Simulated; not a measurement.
# Ce2H2Os2, PBE: a self-consistent calculation at fixed positions

Program: an electronic-structure code (development build), plane waves with its own PAW datasets. The cell is a known structure type with other elements put in, then strained and with its atoms displaced. It was generated, and needn't be a real material.

## Input

Lengths are in Å, energies in eV and positions fractional. Keys for the starting density, mixing and convergence are left out.

```yaml
crystal:
  lattice:
    - [4.010415, -0.0675, 0.018318]
    - [-0.0675, 4.034724, -0.016565]
    - [0.030581, -0.027653, 6.734155]
  atoms:
    - { symbol: Ce, position: [0.259826, 0.237319, 0.679956] }
    - { symbol: Ce, position: [0.730786, 0.75341, 0.323688] }
    - { symbol: H, position: [0.258705, 0.256895, 0.18118] }
    - { symbol: H, position: [0.754063, 0.748597, 0.815346] }
    - { symbol: Os, position: [0.74045, 0.251148, 0.996128] }
    - { symbol: Os, position: [0.254563, 0.752675, 0.004035] }
kpoints:
  mp_grid: { grid: [5, 5, 3], shift: [0.5, 0.5, 0.0] }
magnetization:
  spin_polarized: false
scf:
  occupations: { method: fermi_dirac }
  lower_state_search: "off"
hamiltonian:
  pseudopotentials: { kind: paw }
  xc: pbe
basis:
  ecutwfc: 420
```

## Result

- Free energy: -35949.5120 eV per cell, -5991.5853 eV per atom (its zero depends on the PAW datasets)
- Energy extrapolated to zero smearing: -35949.3037 eV per cell
- Valence electrons: 58
- k-points at the start of the run: 38
- Spin: not polarised

Electrons near each atom are the smooth valence density's integral over a sphere (radii in Å: Ce 1.40, H 0.66, Os 1.40). The spheres may overlap, only waves up to 11 Å⁻¹ are summed, and the values aren't ionic charges.

| Atom | Electrons |
|---|---|
| Ce 1 | 9.47 |
| Ce 2 | 9.46 |
| H 3 | 0.51 |
| H 4 | 0.51 |
| Os 5 | 14.77 |
| Os 6 | 14.77 |

Long-wave Fourier components of the smooth valence density, as its integral over the cell times exp(-iG·r), in electrons:

| h k l | d, Å | Re | Im |
|---|---|---|---|
| 0 0 1 | 6.734 | 20.8 | 0.09 |
| 0 1 0 | 4.033 | 0.76 | 0.02 |
| 1 0 0 | 4.009 | -2.30 | -0.05 |
| 0 1 -1 | 3.472 | -9.77 | -0.46 |
| 1 0 1 | 3.458 | 7.98 | 0.21 |
| 0 1 1 | 3.448 | 9.37 | 0.18 |
| 1 0 -1 | 3.431 | -8.87 | -0.47 |
| 0 0 2 | 3.367 | 12.3 | 0.12 |
| 1 -1 0 | 2.892 | -7.80 | -0.51 |
| 1 1 0 | 2.797 | 7.62 | -0.34 |
| 1 -1 1 | 2.669 | -17.6 | -0.41 |
| 1 -1 -1 | 2.646 | -19.3 | -0.51 |
| 0 1 -2 | 2.595 | 5.16 | 0.24 |
| 1 0 2 | 2.590 | -7.07 | -0.05 |

This state isn't known to be the ground state.
